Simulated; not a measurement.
# Bi2Cl4Cu2S2Se, a composed functional: a self-consistent calculation at fixed positions

Program: an electronic-structure code (development build), plane waves with its own PAW datasets. The cell is a crystal's, with a point defect. It was generated, and needn't be a real material.

## Input

Lengths are in Å, energies in eV and positions fractional. Keys for the starting density, mixing and convergence are left out.

```yaml
crystal:
  lattice:
    - [4.173337, 0.020953, -0.022432]
    - [2.052919, -6.518537, 0.06296]
    - [0.048588, 0.099749, -9.332979]
  atoms:
    - { symbol: Bi, position: [0.275273, 0.39864, 0.758984] }
    - { symbol: Bi, position: [0.697115, 0.600762, 0.252284] }
    - { symbol: Cl, position: [0.358814, 0.297796, 0.432872] }
    - { symbol: Cl, position: [0.617995, 0.710589, 0.945649] }
    - { symbol: Cl, position: [0.643958, 0.705765, 0.569536] }
    - { symbol: Cl, position: [0.337619, 0.283196, 0.050646] }
    - { symbol: Cu, position: [0.977085, 0.014472, 0.495386] }
    - { symbol: Cu, position: [0.006015, 0.996276, 0.997516] }
    - { symbol: S, position: [0.941016, 0.128128, 0.755374] }
    - { symbol: S, position: [0.066181, 0.888643, 0.246841] }
    - { symbol: Se, position: [0.670824, 0.877112, 0.742092] }
kpoints:
  mp_grid: { grid: [5, 3, 2], shift: [0.5, 0.5, 0.5] }
magnetization:
  spin_polarized: false
scf:
  occupations: { method: fermi_dirac }
  lower_state_search: "off"
hamiltonian:
  pseudopotentials: { kind: paw }
  xc: { exchange: r2scan, correlation: pbe }
basis:
  ecutwfc: 500
```

## Result

- Free energy: -49703.9278 eV per cell, -4518.5389 eV per atom (its zero depends on the PAW datasets)
- Energy extrapolated to zero smearing: -49703.9080 eV per cell
- Valence electrons: 124
- k-points at the start of the run: 15
- Spin: not polarised

Electrons near each atom are the smooth valence density's integral over a sphere (radii in Å: Bi 1.40, Cl 1.28, Cu 1.40, S 1.32, Se 1.40). The spheres may overlap, only waves up to 11 Å⁻¹ are summed, and the values aren't ionic charges.

| Atom | Electrons |
|---|---|
| Bi 1 | 12.56 |
| Bi 2 | 12.53 |
| Cl 3 | 6.17 |
| Cl 4 | 6.29 |
| Cl 5 | 6.48 |
| Cl 6 | 6.19 |
| Cu 7 | 18.10 |
| Cu 8 | 18.15 |
| S 9 | 5.46 |
| S 10 | 5.27 |
| Se 11 | 15.58 |

Long-wave Fourier components of the smooth valence density, as its integral over the cell times exp(-iG·r), in electrons:

| h k l | d, Å | Re | Im |
|---|---|---|---|
| 0 0 1 | 9.331 | 0.63 | 15.1 |
| 0 1 0 | 6.528 | 26.7 | 8.36 |
| 0 1 -1 | 5.405 | -2.64 | -8.42 |
| 0 1 1 | 5.294 | 2.28 | 10.2 |
| 0 0 2 | 4.665 | 5.11 | 1.99 |
| 1 0 0 | 3.986 | 16.4 | 11.2 |
| 1 1 0 | 3.963 | 8.76 | 2.43 |
| 0 1 -2 | 3.836 | 27.0 | -9.05 |
| 0 1 2 | 3.757 | 32.4 | -10.4 |
| 1 0 1 | 3.688 | 0.27 | -9.42 |
| 1 1 1 | 3.652 | -13.0 | -14.8 |
| 1 0 -1 | 3.644 | 0.37 | -0.10 |
| 1 1 -1 | 3.644 | 13.2 | 11.5 |
| 0 2 0 | 3.264 | 22.0 | 9.15 |

This state isn't known to be the ground state.
